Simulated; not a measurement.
# PdCrS2, a composed functional: a self-consistent calculation at fixed positions

Program: an electronic-structure code (development build), plane waves with its own PAW datasets. The cell is a known structure type with other elements put in, then strained and with its atoms displaced. It was generated, and needn't be a real material.

## Input

Lengths are in Å, energies in eV and positions fractional. Keys for the starting density, mixing and convergence are left out.

```yaml
crystal:
  lattice:
    - [1.689342, 2.942816, -0.004801]
    - [-1.69864, 2.948184, 0.002583]
    - [-1.710711, 0.981882, 7.004124]
  atoms:
    - { symbol: Pd, position: [0.797417, 0.348409, 0.498534], spin: 1.0 }
    - { symbol: Cr, position: [0.337863, 0.333924, 0.995468], spin: 3.0 }
    - { symbol: S, position: [0.900067, 0.20543, 0.823145] }
    - { symbol: S, position: [0.784748, 0.525271, 0.17027] }
kpoints:
  mp_grid: { grid: [4, 4, 2], shift: [0, 0, 0] }
magnetization:
  spin_polarized: true
scf:
  occupations: { method: fermi_dirac }
hamiltonian:
  pseudopotentials: { kind: paw }
  xc: { exchange: pbe, correlation: pbe, exx: { coeff: 0.125 } }
basis:
  ecutwfc: 420
```

## Result

The hybrid ran on the mesh above. Its free energy and density were then corrected to a 6×6×3 mesh, by adding the change that a PBE run showed between the two meshes.

- Free energy: -12157.4185 eV per cell, -3039.3546 eV per atom (its zero depends on the PAW datasets)
- Valence electrons: 44
- k-points at the start of the run: 20
- Spin: collinear
- Total spin moment of the cell: about 2.3 μB

Electrons near each atom are the smooth valence density's integral over a sphere (radii in Å: Pd 1.40, Cr 1.40, S 1.32). The spheres may overlap, only waves up to 11 Å⁻¹ are summed, and the values aren't ionic charges. The spin moments are the program's own, from other spheres that don't overlap.

| Atom | Electrons | Spin moment, μB |
|---|---|---|
| Pd 1 | 17.21 | -0.32 |
| Cr 2 | 13.96 | 2.42 |
| S 3 | 5.67 | -0.10 |
| S 4 | 5.63 | -0.09 |

Long-wave Fourier components of the smooth valence density, as its integral over the cell times exp(-iG·r), in electrons:

| h k l | d, Å | Re | Im |
|---|---|---|---|
| 0 0 1 | 7.001 | 1.04 | 0.31 |
| 0 0 2 | 3.500 | 19.5 | 0.66 |
| 1 1 0 | 2.917 | 3.60 | -4.76 |
| 0 1 1 | 2.914 | 3.72 | 3.12 |
| 1 0 0 | 2.903 | 1.05 | 6.86 |
| 1 1 1 | 2.836 | -11.5 | 17.3 |
| 0 1 0 | 2.829 | -12.6 | -18.7 |
| 1 0 -1 | 2.828 | -7.96 | -17.6 |
| 1 1 -1 | 2.570 | -9.00 | 12.2 |
| 0 1 2 | 2.570 | -7.07 | -12.9 |
| 1 0 1 | 2.556 | -5.54 | -14.5 |
| 1 1 2 | 2.411 | 0.84 | 2.24 |
| 1 0 -2 | 2.409 | -3.08 | 0.41 |
| 0 1 -1 | 2.405 | -0.84 | -1.49 |

This state isn't known to be the ground state.
